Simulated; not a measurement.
# F8Ge2Ho, r2SCAN: a self-consistent calculation at fixed positions

Program: an electronic-structure code (development build), plane waves with its own PAW datasets. The cell is a crystal's, with a point defect. It was generated, and needn't be a real material.

## Input

Lengths are in Å, energies in eV and positions fractional. Keys for the starting density, mixing and convergence are left out.

```yaml
crystal:
  lattice:
    - [0.002269, 5.754329, 5.825288]
    - [2.85741, -2.862412, 2.899026]
    - [2.821409, 2.845545, -2.879891]
  atoms:
    - { symbol: F, position: [0.174575, 0.170267, 0.155781] }
    - { symbol: F, position: [0.688259, 0.670219, 0.672443] }
    - { symbol: F, position: [0.31811, 0.67604, 0.703324] }
    - { symbol: F, position: [0.820725, 0.163392, 0.164308] }
    - { symbol: F, position: [0.014011, 0.988603, 0.669496] }
    - { symbol: F, position: [0.518873, 0.496558, 0.167708] }
    - { symbol: F, position: [0.998623, 0.642692, 0.998663] }
    - { symbol: F, position: [0.497682, 0.173451, 0.522327] }
    - { symbol: Ge, position: [0.987292, 0.993812, 0.002513] }
    - { symbol: Ge, position: [0.518692, 0.505654, 0.500786] }
    - { symbol: Ho, position: [0.257586, 0.224208, 0.716637] }
kpoints:
  mp_grid: { grid: [3, 4, 4], shift: [0.5, 0.5, 0.0] }
magnetization:
  spin_polarized: false
scf:
  occupations: { method: fermi_dirac }
  lower_state_search: standard
hamiltonian:
  pseudopotentials: { kind: paw }
  xc: r2scan
total_charge: -1
basis:
  ecutwfc: 500
```

## Result

- Free energy: -26406.7874 eV per cell, -2400.6170 eV per atom (its zero depends on the PAW datasets)
- Energy extrapolated to zero smearing: -26406.5339 eV per cell
- Valence electrons: 106
- k-points at the start of the run: 24
- Spin: not polarised

Electrons near each atom are the smooth valence density's integral over a sphere (radii in Å: F 0.96, Ge 1.40, Ho 1.40). The spheres may overlap, only waves up to 11 Å⁻¹ are summed, and the values aren't ionic charges.

| Atom | Electrons |
|---|---|
| F 1 | 6.80 |
| F 2 | 6.82 |
| F 3 | 6.77 |
| F 4 | 6.84 |
| F 5 | 6.89 |
| F 6 | 6.88 |
| F 7 | 6.79 |
| F 8 | 6.87 |
| Ge 9 | 15.71 |
| Ge 10 | 15.62 |
| Ho 11 | 19.07 |

Long-wave Fourier components of the smooth valence density, as its integral over the cell times exp(-iG·r), in electrons:

| h k l | d, Å | Re | Im |
|---|---|---|---|
| 1 0 0 | 8.188 | -0.27 | -16.3 |
| 0 1 0 | 4.673 | 1.96 | -15.8 |
| 0 0 1 | 4.635 | -1.39 | 18.3 |
| 2 0 0 | 4.094 | 13.8 | -1.32 |
| 1 1 0 | 4.072 | 16.1 | -1.81 |
| 0 1 -1 | 4.061 | 17.4 | 0.52 |
| 1 -1 0 | 4.046 | 48.0 | -6.75 |
| 1 0 -1 | 4.045 | 15.5 | 2.83 |
| 1 0 1 | 4.022 | 50.1 | 2.13 |
| 1 1 -1 | 3.656 | 2.59 | 17.3 |
| 1 -1 1 | 3.620 | 0.12 | 17.5 |
| 2 1 0 | 3.091 | -1.90 | 17.5 |
| 2 0 -1 | 3.078 | 4.47 | 17.5 |
| 2 -1 0 | 3.068 | -3.73 | -9.02 |

This state isn't known to be the ground state.
